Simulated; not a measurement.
# Co3YbB2, a composed functional: a self-consistent calculation at fixed positions

Program: an electronic-structure code (development build), plane waves with its own PAW datasets. The cell is strained, with displaced atoms. It was generated, and needn't be a real material.

## Input

Lengths are in Å, energies in eV and positions fractional. Keys for the starting density, mixing and convergence are left out.

```yaml
crystal:
  lattice:
    - [4.932722, -0.056925, 0.024852]
    - [-2.51566, 4.272419, -0.009517]
    - [0.015056, 0.002035, 2.946681]
  atoms:
    - { symbol: Co, position: [0.515517, 0.023421, 0.514375] }
    - { symbol: Co, position: [0.494037, 0.505708, 0.505459] }
    - { symbol: Co, position: [0.990429, 0.546103, 0.513213] }
    - { symbol: Yb, position: [0.990855, 0.031049, 0.004432] }
    - { symbol: B, position: [0.315843, 0.668905, 0.98949] }
    - { symbol: B, position: [0.673694, 0.309652, 0.04555] }
kpoints:
  mp_grid: { grid: [3, 3, 4], shift: [0, 0, 0] }
magnetization:
  spin_polarized: false
scf:
  occupations: { method: cold, width: 0.1336 }
hamiltonian:
  pseudopotentials: { kind: paw }
  xc:
    exchange: pbe
    correlation: pbe
    exx: { coeff: 0.438, omega: 0.206 }
basis:
  ecutwfc: 420
```

## Result

The hybrid ran on the mesh above. Its free energy and density were then corrected to a 4×4×6 mesh, by adding the change that a PBE run showed between the two meshes.

- Free energy: -29471.7285 eV per cell, -4911.9547 eV per atom (its zero depends on the PAW datasets)
- Valence electrons: 81
- k-points at the start of the run: 19
- Spin: not polarised

Electrons near each atom are the smooth valence density's integral over a sphere (radii in Å: Co 1.39, Yb 1.40, B 1.15). The spheres may overlap, only waves up to 11 Å⁻¹ are summed, and the values aren't ionic charges.

| Atom | Electrons |
|---|---|
| Co 1 | 17.75 |
| Co 2 | 17.39 |
| Co 3 | 17.65 |
| Yb 4 | 22.44 |
| B 5 | 3.07 |
| B 6 | 3.32 |

Long-wave Fourier components of the smooth valence density, as its integral over the cell times exp(-iG·r), in electrons:

| h k l | d, Å | Re | Im |
|---|---|---|---|
| 1 -1 0 | 4.307 | 2.73 | 0.35 |
| 0 1 0 | 4.243 | 3.36 | -1.39 |
| 1 0 0 | 4.222 | 3.25 | 2.82 |
| 0 0 1 | 2.947 | -18.6 | 1.84 |
| 1 -2 0 | 2.479 | 1.63 | 9.32 |
| 2 -1 0 | 2.466 | 5.18 | -1.87 |
| 1 -1 1 | 2.441 | 23.5 | 5.48 |
| 1 1 0 | 2.430 | 5.41 | 3.49 |
| 1 0 1 | 2.427 | 24.9 | -1.33 |
| 1 -1 -1 | 2.423 | 23.1 | 8.94 |
| 0 1 1 | 2.422 | 23.6 | -5.34 |
| 0 1 -1 | 2.418 | 24.7 | -4.15 |
| 1 0 -1 | 2.405 | 24.4 | 0.18 |
| 2 -2 0 | 2.154 | 38.9 | 15.3 |

This state isn't known to be the ground state.
